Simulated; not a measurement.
# Y2C2I2, Hartree-Fock: a self-consistent calculation at fixed positions

Program: an electronic-structure code (development build), plane waves with its own PAW datasets. The cell is strained, with displaced atoms. It was generated, and needn't be a real material.

## Input

Lengths are in Å, energies in eV and positions fractional. Keys for the starting density, mixing and convergence are left out.

```yaml
crystal:
  lattice:
    - [0.000375, 3.771076, -0.009201]
    - [3.515623, -1.88519, 0.005082]
    - [0.529152, 0.0248, -10.161739]
  atoms:
    - { symbol: "Y", position: [0.147753, 0.319334, 0.865016] }
    - { symbol: "Y", position: [0.869349, 0.719825, 0.142375] }
    - { symbol: C, position: [0.453564, 0.868526, 0.967536] }
    - { symbol: C, position: [0.574694, 0.136871, 0.032537] }
    - { symbol: I, position: [0.1542, 0.323376, 0.325232] }
    - { symbol: I, position: [0.825429, 0.661975, 0.670731] }
kpoints:
  mp_grid: { grid: [4, 4, 1], shift: [0, 0, 0] }
magnetization:
  spin_polarized: false
scf:
  occupations: { method: fermi_dirac }
hamiltonian:
  pseudopotentials: { kind: paw }
  xc: hf
basis:
  ecutwfc: 420
```

## Result

The hybrid ran on the mesh above. Its free energy and density were then corrected to a 5×5×2 mesh, by adding the change that a PBE run showed between the two meshes.

- Free energy: -23005.4746 eV per cell, -3834.2458 eV per atom (its zero depends on the PAW datasets)
- Valence electrons: 64
- k-points at the start of the run: 10
- Spin: not polarised

Electrons near each atom are the smooth valence density's integral over a sphere (radii in Å: Y 1.40, C 1.06, I 1.40). The spheres may overlap, only waves up to 11 Å⁻¹ are summed, and the values aren't ionic charges.

| Atom | Electrons |
|---|---|
| Y 1 | 8.92 |
| Y 2 | 8.88 |
| C 3 | 4.68 |
| C 4 | 4.65 |
| I 5 | 15.31 |
| I 6 | 15.27 |

Long-wave Fourier components of the smooth valence density, as its integral over the cell times exp(-iG·r), in electrons:

| h k l | d, Å | Re | Im |
|---|---|---|---|
| 0 0 1 | 10.162 | 5.44 | -0.48 |
| 0 0 2 | 5.081 | -12.1 | -0.31 |
| 0 1 0 | 3.511 | -11.4 | -0.13 |
| 0 0 3 | 3.387 | 16.5 | 1.55 |
| 0 1 1 | 3.373 | -3.67 | -1.66 |
| 1 -1 0 | 3.322 | 12.4 | 0.98 |
| 1 0 0 | 3.322 | 13.7 | 0.76 |
| 0 1 -1 | 3.267 | 15.5 | 1.71 |
| 1 0 1 | 3.185 | -14.4 | -2.11 |
| 1 -1 -1 | 3.177 | -14.3 | 1.20 |
| 1 -1 1 | 3.139 | 2.94 | 0.56 |
| 1 0 -1 | 3.131 | 4.09 | 1.08 |
| 0 1 2 | 2.961 | 30.9 | -0.29 |
| 0 1 -2 | 2.821 | -12.9 | 0.43 |

This state isn't known to be the ground state.
